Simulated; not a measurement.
# Ho4Tl2, r2SCAN: a self-consistent calculation at fixed positions

Program: an electronic-structure code (development build), plane waves with its own PAW datasets. The cell is a known structure type with other elements put in, at an estimated volume. It was generated, and needn't be a real material.

## Input

Lengths are in Å, energies in eV and positions fractional. Keys for the starting density, mixing and convergence are left out.

```yaml
crystal:
  lattice:
    - [2.69363468, 4.66551269, 0.0]
    - [-2.69363468, 4.66551269, 0.0]
    - [0.0, 0.0, 6.65210735]
  atoms:
    - { symbol: Ho, position: [0.0, 0.0, 0.0] }
    - { symbol: Ho, position: [0.0, 0.0, 0.5] }
    - { symbol: Tl, position: [0.3333, 0.3334, 0.25] }
    - { symbol: Tl, position: [0.6666, 0.6667, 0.75] }
    - { symbol: Ho, position: [0.3333, 0.3334, 0.75] }
    - { symbol: Ho, position: [0.6666, 0.6667, 0.25] }
kpoints:
  mp_grid: { grid: [4, 4, 3], shift: [0.0, 0.0, 0.5] }
magnetization:
  spin_polarized: false
scf:
  occupations: { method: fermi_dirac }
hamiltonian:
  pseudopotentials: { kind: paw }
  xc: r2scan
basis:
  ecutwfc: 500
```

## Result

- Free energy: -68231.6000 eV per cell, -11371.9333 eV per atom (its zero depends on the PAW datasets)
- Energy extrapolated to zero smearing: -68230.8392 eV per cell
- Valence electrons: 110
- k-points at the start of the run: 26 (the crystal's symmetry wasn't imposed)
- Spin: not polarised

Electrons near each atom are the smooth valence density's integral over a sphere (radii in Å: Ho 1.40, Tl 1.40). The spheres may overlap, only waves up to 11 Å⁻¹ are summed, and the values aren't ionic charges.

| Atom | Electrons |
|---|---|
| Ho 1 | 18.90 |
| Ho 2 | 18.90 |
| Tl 3 | 11.49 |
| Tl 4 | 11.49 |
| Ho 5 | 18.92 |
| Ho 6 | 18.92 |

Long-wave Fourier components of the smooth valence density, as its integral over the cell times exp(-iG·r), in electrons:

| h k l | d, Å | Re | Im |
|---|---|---|---|
| 1 1 0 | 4.665 | 7.09 | 0.00 |
| 1 0 0 | 4.665 | 7.07 | -0.01 |
| 0 1 0 | 4.665 | 7.07 | 0.01 |
| 1 1 1 | 3.820 | -11.9 | 0.00 |
| 1 1 -1 | 3.820 | 11.9 | 0.00 |
| 0 1 1 | 3.820 | 11.9 | 0.00 |
| 0 1 -1 | 3.820 | -11.9 | 0.00 |
| 1 0 1 | 3.820 | 11.9 | 0.00 |
| 1 0 -1 | 3.820 | -11.9 | 0.00 |
| 0 0 2 | 3.326 | -15.5 | -0.01 |
| 1 1 2 | 2.708 | 43.8 | 0.00 |
| 1 1 -2 | 2.708 | 43.8 | 0.00 |
| 0 1 2 | 2.708 | 43.8 | -0.01 |
| 0 1 -2 | 2.708 | 43.8 | 0.00 |

This state isn't known to be the ground state.
